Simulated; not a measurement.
# Na6Se8Sb2, a composed functional: a self-consistent calculation at fixed positions

Program: an electronic-structure code (development build), plane waves with its own PAW datasets. The cell is a known structure type with other elements put in, then strained and with its atoms displaced. It was generated, and needn't be a real material. It carries a charge of +1 e.

## Input

Lengths are in Å, energies in eV and positions fractional. Keys for the starting density, mixing and convergence are left out.

```yaml
crystal:
  lattice:
    - [7.573026, -0.123407, -0.086291]
    - [-0.123407, 7.244693, -0.031573]
    - [-0.087788, -0.032121, 7.583015]
  atoms:
    - { symbol: Na, position: [0.972291, 0.482429, 0.062582] }
    - { symbol: Na, position: [0.533182, 0.99165, 0.933307] }
    - { symbol: Na, position: [0.458472, 0.975448, 0.420644] }
    - { symbol: Na, position: [0.004499, 0.46797, 0.548842] }
    - { symbol: Na, position: [0.992408, 0.994174, 0.446836] }
    - { symbol: Na, position: [0.525811, 0.467138, 0.009585] }
    - { symbol: Se, position: [0.195074, 0.149007, 0.172492] }
    - { symbol: Se, position: [0.183367, 0.74764, 0.818639] }
    - { symbol: Se, position: [0.78224, 0.856644, 0.190129] }
    - { symbol: Se, position: [0.852099, 0.20186, 0.80641] }
    - { symbol: Se, position: [0.755817, 0.297785, 0.343484] }
    - { symbol: Se, position: [0.643255, 0.774736, 0.665918] }
    - { symbol: Se, position: [0.30014, 0.698098, 0.322661] }
    - { symbol: Se, position: [0.338949, 0.302277, 0.665686] }
    - { symbol: Sb, position: [0.994826, 0.983861, 0.001199] }
    - { symbol: Sb, position: [0.518064, 0.486175, 0.48164] }
kpoints:
  mp_grid: { grid: [3, 3, 3], shift: [0.5, 0.5, 0.5] }
magnetization:
  spin_polarized: false
scf:
  occupations: { method: fermi_dirac }
  lower_state_search: "off"
hamiltonian:
  pseudopotentials: { kind: paw }
  xc: { exchange: r2scan, correlation: pbe }
total_charge: 1
basis:
  ecutwfc: 500
```

## Result

- Free energy: -65767.4665 eV per cell, -4110.4667 eV per atom (its zero depends on the PAW datasets)
- Energy extrapolated to zero smearing: -65767.3646 eV per cell
- Valence electrons: 211
- k-points at the start of the run: 14
- Spin: not polarised

Electrons near each atom are the smooth valence density's integral over a sphere (radii in Å: Na 1.40, Se 1.40, Sb 1.40). The spheres may overlap, only waves up to 11 Å⁻¹ are summed, and the values aren't ionic charges.

| Atom | Electrons |
|---|---|
| Na 1 | 8.19 |
| Na 2 | 8.23 |
| Na 3 | 8.42 |
| Na 4 | 8.26 |
| Na 5 | 8.26 |
| Na 6 | 8.10 |
| Se 7 | 15.24 |
| Se 8 | 14.85 |
| Se 9 | 15.19 |
| Se 10 | 15.10 |
| Se 11 | 15.03 |
| Se 12 | 14.94 |
| Se 13 | 15.00 |
| Se 14 | 15.11 |
| Sb 15 | 13.33 |
| Sb 16 | 13.10 |

Long-wave Fourier components of the smooth valence density, as the integral over the cell of the density times exp(-iG·r), in electrons:

| h k l | d, Å | Re | Im |
|---|---|---|---|
| 0 0 1 | 7.581 | -5.51 | -5.67 |
| 1 0 0 | 7.568 | 2.35 | 3.13 |
| 0 1 0 | 7.242 | 10.9 | -1.17 |
| 1 0 -1 | 5.419 | 24.8 | 5.88 |
| 1 -1 0 | 5.322 | 11.3 | 16.7 |
| 1 0 1 | 5.295 | 28.6 | -4.49 |
| 0 1 -1 | 5.261 | 22.4 | 8.58 |
| 0 1 1 | 5.213 | 23.9 | -5.26 |
| 1 1 0 | 5.147 | 24.4 | -3.40 |
| 1 -1 -1 | 4.376 | 10.3 | 0.57 |
| 1 -1 1 | 4.336 | -3.57 | -8.30 |
| 1 1 -1 | 4.303 | 10.2 | 10.1 |
| 1 1 1 | 4.215 | -9.88 | -1.51 |
| 0 0 2 | 3.791 | -5.31 | 6.29 |

This state isn't known to be the ground state.
